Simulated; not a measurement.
# IrBaSr3, PBE with spin-orbit coupling: a self-consistent calculation at fixed positions

Program: an electronic-structure code (development build), plane waves with its own PAW datasets. The cell is a known structure type with other elements put in, at an estimated volume. It was generated, and needn't be a real material.

## Input

Lengths are in Å, energies in eV and positions fractional. Keys for the starting density, mixing and convergence are left out.

```yaml
crystal:
  lattice:
    - [5.09527844, 0.0, 0.0]
    - [0.0, 5.09527844, 0.0]
    - [0.0, 0.0, 5.09527844]
  atoms:
    - { symbol: Ir, position: [0.0, 0.0, 0.0], spin: 1, spin_axis: [-0.36939, -0.81765, -0.44158] }
    - { symbol: Ba, position: [0.5, 0.5, 0.5] }
    - { symbol: Sr, position: [0.5, 0.0, 0.0] }
    - { symbol: Sr, position: [0.0, 0.5, 0.0] }
    - { symbol: Sr, position: [0.0, 0.0, 0.5] }
kpoints:
  mp_grid: { grid: [4, 4, 4], shift: [0.0, 0.0, 0.0] }
magnetization:
  noncollinear: true
  spin_orbit: true
scf:
  occupations: { method: gaussian, width: 0.0441 }
hamiltonian:
  pseudopotentials: { kind: paw_fr }
  xc: pbe
basis:
  ecutwfc: 420
```

## Result

- Free energy: -28550.9994 eV per cell, -5710.1999 eV per atom (its zero depends on the PAW datasets)
- Energy extrapolated to zero smearing: -28550.9977 eV per cell
- Valence electrons: 57
- k-points at the start of the run: 36
- Spin: spinor wavefunctions, with every site's spin moment under 0.01 μB

Electrons near each atom are the smooth valence density's integral over a sphere (radii in Å: Ir 1.40, Ba 1.40, Sr 1.40). The spheres may overlap, only waves up to 11 Å⁻¹ are summed, and the values aren't ionic charges.

| Atom | Electrons |
|---|---|
| Ir 1 | 16.56 |
| Ba 2 | 7.49 |
| Sr 3 | 8.52 |
| Sr 4 | 8.52 |
| Sr 5 | 8.52 |

Long-wave Fourier components of the smooth valence density, as its integral over the cell times exp(-iG·r), in electrons:

| h k l | d, Å | Re | Im |
|---|---|---|---|
| 0 0 1 | 5.095 | 14.9 | 0.00 |
| 0 1 0 | 5.095 | 14.9 | 0.00 |
| 1 0 0 | 5.095 | 14.9 | 0.00 |
| 0 1 1 | 3.603 | 10.7 | 0.00 |
| 0 1 -1 | 3.603 | 10.7 | 0.00 |
| 1 0 1 | 3.603 | 10.7 | 0.00 |
| 1 0 -1 | 3.603 | 10.7 | 0.00 |
| 1 1 0 | 3.603 | 10.7 | 0.00 |
| 1 -1 0 | 3.603 | 10.7 | 0.00 |
| 1 1 1 | 2.942 | -6.85 | 0.00 |
| 1 1 -1 | 2.942 | -6.85 | 0.00 |
| 1 -1 1 | 2.942 | -6.85 | 0.00 |
| 1 -1 -1 | 2.942 | -6.85 | 0.00 |
| 0 0 2 | 2.548 | 22.0 | 0.00 |

This state isn't known to be the ground state.
